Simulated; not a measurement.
# RuAu, PBE: a self-consistent calculation at fixed positions

Program: an electronic-structure code (development build), plane waves with its own PAW datasets. The cell is a known structure type with other elements put in, then strained and with its atoms displaced. It was generated, and needn't be a real material.

## Input

Lengths are in Å, energies in eV and positions fractional. Keys for the starting density, mixing and convergence are left out.

```yaml
crystal:
  lattice:
    - [0.143323, 2.629408, 2.607849]
    - [2.596341, 0.119418, 2.631754]
    - [2.667383, 2.724355, 0.048376]
  atoms:
    - { symbol: Ru, position: [0.046453, 0.996779, 0.952196] }
    - { symbol: Au, position: [0.499431, 0.471436, 0.504054] }
kpoints:
  mp_grid: { grid: [6, 6, 6], shift: [0.0, 0.0, 0.0] }
magnetization:
  spin_polarized: true
scf:
  occupations: { method: fermi_dirac }
hamiltonian:
  pseudopotentials: { kind: paw }
  xc: pbe
basis:
  ecutwfc: 420
```

## Result

- Free energy: -19025.4074 eV per cell, -9512.7037 eV per atom (its zero depends on the PAW datasets)
- Energy extrapolated to zero smearing: -19025.3573 eV per cell
- Valence electrons: 35
- k-points at the start of the run: 112
- Spin: collinear
- Total spin moment of the cell: about 1.5 μB

Electrons near each atom are the smooth valence density's integral over a sphere (radii in Å: Ru 1.40, Au 1.40). The spheres may overlap, only waves up to 11 Å⁻¹ are summed, and the values aren't ionic charges. The spin moments are the program's own, from other spheres that don't overlap.

| Atom | Electrons | Spin moment, μB |
|---|---|---|
| Ru 1 | 15.14 | 1.15 |
| Au 2 | 18.16 | 0.16 |

Long-wave Fourier components of the smooth valence density, as its integral over the cell times exp(-iG·r), in electrons:

| h k l | d, Å | Re | Im |
|---|---|---|---|
| 1 1 1 | 3.111 | -1.96 | -1.61 |
| 0 0 1 | 3.034 | -2.50 | 3.19 |
| 0 1 0 | 2.925 | -1.82 | -1.86 |
| 1 0 0 | 2.888 | -2.38 | -2.73 |
| 1 0 1 | 2.610 | 18.5 | -0.15 |
| 1 1 0 | 2.595 | 17.9 | -0.39 |
| 0 1 1 | 2.553 | 17.5 | 4.07 |
| 1 1 2 | 1.905 | 11.4 | 2.58 |
| 2 1 1 | 1.847 | 10.9 | -0.34 |
| 1 2 1 | 1.845 | 10.8 | 2.25 |
| 0 1 -1 | 1.833 | 10.7 | -0.16 |
| 1 0 -1 | 1.795 | 9.70 | -2.50 |
| 1 -1 0 | 1.754 | 9.75 | -2.36 |
| 2 1 2 | 1.615 | -0.71 | -0.50 |

This state isn't known to be the ground state.
